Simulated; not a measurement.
# O2Er2SeP, revPBE: a self-consistent calculation at fixed positions

Program: an electronic-structure code (development build), plane waves with its own PAW datasets. The cell is a crystal's, with a point defect. It was generated, and needn't be a real material.

## Input

Lengths are in Å, energies in eV and positions fractional. Keys for the starting density, mixing and convergence are left out.

```yaml
crystal:
  lattice:
    - [4.023551, -0.001093, -0.0783]
    - [-2.012722, 3.503309, 0.019821]
    - [-0.139235, -0.039688, 7.002012]
  atoms:
    - { symbol: O, position: [0.335987, 0.636541, 0.606045] }
    - { symbol: O, position: [0.608569, 0.313548, 0.388076] }
    - { symbol: Er, position: [0.390894, 0.694706, 0.302145] }
    - { symbol: Er, position: [0.661818, 0.306697, 0.701632] }
    - { symbol: Se, position: [0.007491, 0.977519, 0.98902] }
    - { symbol: P, position: [0.041409, 0.118065, 0.497802] }
kpoints:
  mp_grid: { grid: [5, 5, 3], shift: [0.0, 0.5, 0.0] }
magnetization:
  spin_polarized: false
scf:
  occupations: { method: fermi_dirac }
  lower_state_search: "off"
hamiltonian:
  pseudopotentials: { kind: paw }
  xc: revpbe
total_charge: 1
basis:
  ecutwfc: 420
```

## Result

- Free energy: -31573.2554 eV per cell, -5262.2092 eV per atom (its zero depends on the PAW datasets)
- Energy extrapolated to zero smearing: -31572.7632 eV per cell
- Valence electrons: 76
- k-points at the start of the run: 38
- Spin: not polarised

Electrons near each atom are the smooth valence density's integral over a sphere (radii in Å: O 0.95, Er 1.40, Se 1.40, P 1.39). The spheres may overlap, only waves up to 11 Å⁻¹ are summed, and the values aren't ionic charges.

| Atom | Electrons |
|---|---|
| O 1 | 5.65 |
| O 2 | 5.65 |
| Er 3 | 20.19 |
| Er 4 | 20.08 |
| Se 5 | 14.80 |
| P 6 | 4.75 |

Long-wave Fourier components of the smooth valence density, as its integral over the cell times exp(-iG·r), in electrons:

| h k l | d, Å | Re | Im |
|---|---|---|---|
| 0 0 1 | 6.998 | -10.5 | 0.95 |
| 0 1 0 | 3.503 | -2.45 | -0.66 |
| 0 0 2 | 3.499 | -9.55 | 2.41 |
| 1 -1 0 | 3.489 | -4.10 | 1.24 |
| 1 0 0 | 3.486 | -12.8 | 1.24 |
| 1 0 -1 | 3.171 | 36.9 | -5.04 |
| 1 -1 -1 | 3.159 | -3.52 | -0.68 |
| 0 1 -1 | 3.146 | -5.07 | 3.11 |
| 0 1 1 | 3.118 | 38.0 | 2.90 |
| 1 -1 1 | 3.087 | 34.6 | -7.33 |
| 1 0 1 | 3.072 | 3.30 | 5.04 |
| 1 0 -2 | 2.520 | 17.2 | -1.64 |
| 1 -1 -2 | 2.506 | 25.1 | -5.65 |
| 0 1 -2 | 2.489 | 24.1 | -1.00 |

This state isn't known to be the ground state.
